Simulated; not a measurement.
# Bi4S3, PBE: a self-consistent calculation at fixed positions

Program: an electronic-structure code (development build), plane waves with its own PAW datasets. The cell is strained, with displaced atoms. It was generated, and needn't be a real material.

## Input

Lengths are in Å, energies in eV and positions fractional. Keys for the starting density, mixing and convergence are left out.

```yaml
crystal:
  lattice:
    - [1.970005, 3.392081, -0.119199]
    - [-2.036195, 3.430296, -0.020338]
    - [-0.28913, -2.527717, 12.965706]
  atoms:
    - { symbol: Bi, position: [0.051514, 0.216781, 0.426649] }
    - { symbol: Bi, position: [0.930759, 0.79354, 0.608025] }
    - { symbol: Bi, position: [0.154242, 0.296941, 0.848139] }
    - { symbol: Bi, position: [0.805533, 0.598034, 0.126032] }
    - { symbol: S, position: [0.997029, 0.041799, 0.012179] }
    - { symbol: S, position: [0.391722, 0.394015, 0.27667] }
    - { symbol: S, position: [0.567386, 0.630931, 0.726136] }
kpoints:
  mp_grid: { grid: [5, 5, 2], shift: [0.5, 0.5, 0.0] }
magnetization:
  spin_polarized: false
scf:
  occupations: { method: fermi_dirac }
  lower_state_search: "off"
hamiltonian:
  pseudopotentials: { kind: paw }
  xc: pbe
basis:
  ecutwfc: 420
```

## Result

- Free energy: -52290.6193 eV per cell, -7470.0885 eV per atom (its zero depends on the PAW datasets)
- Energy extrapolated to zero smearing: -52290.5638 eV per cell
- Valence electrons: 78
- k-points at the start of the run: 26
- Spin: not polarised

Electrons near each atom are the smooth valence density's integral over a sphere (radii in Å: Bi 1.40, S 1.32). The spheres may overlap, only waves up to 11 Å⁻¹ are summed, and the values aren't ionic charges.

| Atom | Electrons |
|---|---|
| Bi 1 | 12.73 |
| Bi 2 | 12.90 |
| Bi 3 | 12.81 |
| Bi 4 | 12.84 |
| S 5 | 5.41 |
| S 6 | 5.25 |
| S 7 | 5.52 |

Long-wave Fourier components of the smooth valence density, as its integral over the cell times exp(-iG·r), in electrons:

| h k l | d, Å | Re | Im |
|---|---|---|---|
| 0 0 1 | 12.899 | -1.78 | 3.67 |
| 0 0 2 | 6.450 | 1.44 | -3.59 |
| 0 0 3 | 4.300 | -7.43 | -6.23 |
| 0 1 0 | 3.476 | -7.20 | -4.03 |
| 0 1 -1 | 3.415 | -3.40 | -4.87 |
| 1 1 -1 | 3.408 | -0.21 | -2.80 |
| 1 0 -1 | 3.405 | -9.87 | -1.24 |
| 1 0 0 | 3.389 | 22.2 | 1.27 |
| 1 1 0 | 3.334 | -13.2 | -8.23 |
| 0 1 1 | 3.300 | -8.86 | 2.69 |
| 1 1 -2 | 3.257 | -7.43 | -2.66 |
| 0 0 4 | 3.225 | -17.4 | -1.55 |
| 1 0 -2 | 3.204 | -8.61 | 1.90 |
| 1 0 1 | 3.163 | 0.11 | 3.83 |

This state isn't known to be the ground state.
